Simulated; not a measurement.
# Li4Te2O6, PBE with spin-orbit coupling: a self-consistent calculation at fixed positions

Program: an electronic-structure code (development build), plane waves with its own PAW datasets. The cell matches entry 1537117 of the Crystallography Open Database, at 1.018 times its volume per atom.

## Input

Lengths are in Å, energies in eV and positions fractional. Keys for the starting density, mixing and convergence are left out.

```yaml
crystal:
  lattice:
    - [5.090375, 0.0, 0.0]
    - [2.545188, -4.808695, 0.0]
    - [1.322894, 0.0, -13.738823]
  atoms:
    - { symbol: Li, position: [0.9587, 0.6794, 0.0651] }
    - { symbol: Li, position: [0.3619, 0.6794, 0.9349] }
    - { symbol: Li, position: [0.0413, 0.3206, 0.9349] }
    - { symbol: Li, position: [0.6381, 0.3206, 0.0651] }
    - { symbol: Te, position: [0.2604, 0.0, 0.1604] }
    - { symbol: Te, position: [0.7396, 0.0, 0.8396] }
    - { symbol: O, position: [0.3334, 0.7004, 0.0815] }
    - { symbol: O, position: [0.9662, 0.7004, 0.9185] }
    - { symbol: O, position: [0.6666, 0.2996, 0.9185] }
    - { symbol: O, position: [0.0338, 0.2996, 0.0815] }
    - { symbol: O, position: [0.6414, 0.0, 0.136] }
    - { symbol: O, position: [0.3586, 0.0, 0.864] }
kpoints:
  mp_grid: { grid: [4, 4, 2], shift: [0.0, 0.5, 0.5] }
magnetization:
  noncollinear: true
  spin_orbit: true
scf:
  occupations: { method: fermi_dirac }
hamiltonian:
  pseudopotentials: { kind: paw_fr }
  xc: pbe
basis:
  ecutwfc: 420
```

## Result

- Free energy: -18193.5580 eV per cell, -1516.1298 eV per atom (its zero depends on the PAW datasets)
- Energy extrapolated to zero smearing: -18193.5580 eV per cell
- Valence electrons: 80
- k-points at the start of the run: 32 (the crystal's symmetry wasn't imposed)
- Spin: spinor wavefunctions, with every site's spin moment under 0.01 μB

Electrons near each atom are the smooth valence density's integral over a sphere (radii in Å: Li 1.40, Te 1.40, O 0.95). The spheres may overlap, only waves up to 11 Å⁻¹ are summed, and the values aren't ionic charges.

| Atom | Electrons |
|---|---|
| Li 1 | 3.58 |
| Li 2 | 3.58 |
| Li 3 | 3.58 |
| Li 4 | 3.58 |
| Te 5 | 14.71 |
| Te 6 | 14.71 |
| O 7 | 5.75 |
| O 8 | 5.75 |
| O 9 | 5.75 |
| O 10 | 5.75 |
| O 11 | 5.67 |
| O 12 | 5.67 |

Long-wave Fourier components of the smooth valence density, as its integral over the cell times exp(-iG·r), in electrons:

| h k l | d, Å | Re | Im |
|---|---|---|---|
| 0 0 1 | 13.739 | 55.7 | 0.00 |
| 0 0 2 | 6.869 | 5.51 | 0.00 |
| 0 1 0 | 4.809 | 25.1 | 0.00 |
| 0 0 3 | 4.580 | -29.3 | 0.00 |
| 0 1 1 | 4.539 | 10.5 | 0.00 |
| 0 1 -1 | 4.539 | 10.5 | 0.00 |
| 1 1 0 | 4.483 | -1.76 | 0.00 |
| 1 0 0 | 4.483 | -1.76 | 0.00 |
| 1 1 1 | 4.372 | -16.9 | 0.00 |
| 1 0 1 | 4.372 | -16.9 | 0.00 |
| 1 1 -1 | 4.159 | 17.4 | 0.00 |
| 1 0 -1 | 4.159 | 17.4 | 0.00 |
| 0 1 2 | 3.939 | -17.0 | 0.00 |
| 0 1 -2 | 3.939 | -17.0 | 0.00 |

This state isn't known to be the ground state.
